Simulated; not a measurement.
# K2OsBr6, PBE with spin-orbit coupling: a self-consistent calculation at fixed positions

Program: an electronic-structure code (development build), plane waves with its own PAW datasets. The cell is strained, with displaced atoms. It was generated, and needn't be a real material.

## Input

Lengths are in Å, energies in eV and positions fractional. Keys for the starting density, mixing and convergence are left out.

```yaml
crystal:
  lattice:
    - [-0.004866, 5.265721, 5.27674]
    - [5.272643, -0.001879, 5.273753]
    - [5.284486, 5.274577, -0.013722]
  atoms:
    - { symbol: K, position: [0.272044, 0.245544, 0.279112] }
    - { symbol: K, position: [0.696526, 0.772887, 0.772852] }
    - { symbol: Os, position: [0.940748, 0.032931, 0.027434] }
    - { symbol: Br, position: [0.781906, 0.256199, 0.231033] }
    - { symbol: Br, position: [0.23142, 0.709969, 0.283488] }
    - { symbol: Br, position: [0.244043, 0.767444, 0.717344] }
    - { symbol: Br, position: [0.772506, 0.210188, 0.753878] }
    - { symbol: Br, position: [0.277014, 0.260055, 0.732895] }
    - { symbol: Br, position: [0.737099, 0.787531, 0.274792] }
kpoints:
  mp_grid: { grid: [3, 3, 3], shift: [0.0, 0.0, 0.0] }
magnetization:
  noncollinear: true
  spin_orbit: true
scf:
  occupations: { method: fermi_dirac }
hamiltonian:
  pseudopotentials: { kind: paw_fr }
  xc: pbe
basis:
  ecutwfc: 420
```

## Result

- Free energy: -31196.8869 eV per cell, -3466.3208 eV per atom (its zero depends on the PAW datasets)
- Energy extrapolated to zero smearing: -31196.8057 eV per cell
- Valence electrons: 76
- k-points at the start of the run: 14
- Spin: spinor wavefunctions, with every site's spin moment under 0.01 μB

Electrons near each atom are the smooth valence density's integral over a sphere (radii in Å: K 1.40, Os 1.40, Br 1.40). The spheres may overlap, only waves up to 11 Å⁻¹ are summed, and the values aren't ionic charges.

| Atom | Electrons |
|---|---|
| K 1 | 7.79 |
| K 2 | 7.78 |
| Os 3 | 14.65 |
| Br 4 | 6.21 |
| Br 5 | 5.99 |
| Br 6 | 5.99 |
| Br 7 | 6.14 |
| Br 8 | 5.99 |
| Br 9 | 6.15 |

Long-wave Fourier components of the smooth valence density, as its integral over the cell times exp(-iG·r), in electrons:

| h k l | d, Å | Re | Im |
|---|---|---|---|
| 0 0 1 | 6.108 | 10.1 | -2.05 |
| 1 0 0 | 6.094 | 10.6 | 4.16 |
| 0 1 0 | 6.090 | 16.0 | -2.90 |
| 1 1 1 | 6.087 | 16.2 | -0.64 |
| 1 1 0 | 5.282 | 8.98 | 4.50 |
| 0 1 1 | 5.281 | 8.35 | -3.03 |
| 1 0 1 | 5.271 | 9.51 | 4.98 |
| 1 0 -1 | 3.740 | 12.6 | 11.6 |
| 0 1 -1 | 3.735 | 14.8 | -2.83 |
| 1 1 2 | 3.733 | 13.5 | -8.44 |
| 1 2 1 | 3.729 | 14.3 | 1.73 |
| 1 -1 0 | 3.728 | 12.3 | 10.6 |
| 2 1 1 | 3.727 | 13.1 | 4.28 |
| 1 1 -1 | 3.189 | 7.62 | 2.18 |

A later search on this cell and these settings reached a state 2.6 meV per atom lower, so the state above isn't the ground state.
